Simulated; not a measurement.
# LuF3, r2SCAN: a self-consistent calculation at fixed positions

Program: an electronic-structure code (development build), plane waves with its own PAW datasets. The system is an isolated atom, molecule or cluster in a periodic box.

## Input

Lengths are in Å, energies in eV and positions fractional. Keys for the starting density, mixing and convergence are left out.

```yaml
crystal:
  lattice:
    - [15.683863, 0.0, 0.0]
    - [0.0, 15.683863, 0.0]
    - [0.0, 0.0, 15.683863]
  atoms:
    - { symbol: Lu, position: [0.5, 0.5, 0.5] }
    - { symbol: F, position: [0.658999887, 0.5, 0.5] }
    - { symbol: F, position: [0.420500057, 0.637697941, 0.5] }
    - { symbol: F, position: [0.420500057, 0.362302059, 0.5] }
kpoints:
  mp_grid: { grid: [1, 1, 1], shift: [0.0, 0.0, 0.0] }
magnetization:
  spin_polarized: false
scf:
  occupations: { method: fermi_dirac }
  lower_state_search: "off"
hamiltonian:
  pseudopotentials: { kind: paw }
  xc: r2scan
basis:
  ecutwfc: 500
```

## Result

- Free energy: -17172.4114 eV per cell, -4293.1028 eV per atom (its zero depends on the PAW datasets)
- Energy extrapolated to zero smearing: -17172.4114 eV per cell
- Valence electrons: 46
- k-points at the start of the run: 1
- Spin: not polarised

Electrons near each atom are the smooth valence density's integral over a sphere (radii in Å: Lu 1.40, F 0.96). The spheres may overlap, only waves up to 11 Å⁻¹ are summed, and the values aren't ionic charges.

| Atom | Electrons |
|---|---|
| Lu 1 | 22.32 |
| F 2 | 6.60 |
| F 3 | 6.60 |
| F 4 | 6.60 |

Long-wave Fourier components of the smooth valence density, as its integral over the cell times exp(-iG·r), in electrons:

| h k l | d, Å | Re | Im |
|---|---|---|---|
| 0 0 1 | 15.684 | -45.4 | 0.00 |
| 0 1 0 | 15.684 | -40.2 | 0.00 |
| 1 0 0 | 15.684 | -40.2 | -0.87 |
| 0 1 1 | 11.090 | 39.7 | 0.00 |
| 0 1 -1 | 11.090 | 39.7 | 0.00 |
| 1 0 1 | 11.090 | 39.7 | 0.86 |
| 1 0 -1 | 11.090 | 39.7 | 0.86 |
| 1 1 0 | 11.090 | 35.1 | -1.61 |
| 1 -1 0 | 11.090 | 35.1 | -1.61 |
| 1 1 1 | 9.055 | -34.7 | 1.59 |
| 1 1 -1 | 9.055 | -34.7 | 1.59 |
| 1 -1 1 | 9.055 | -34.7 | 1.59 |
| 1 -1 -1 | 9.055 | -34.7 | 1.59 |
| 0 0 2 | 7.842 | 43.9 | 0.00 |

This state isn't known to be the ground state.
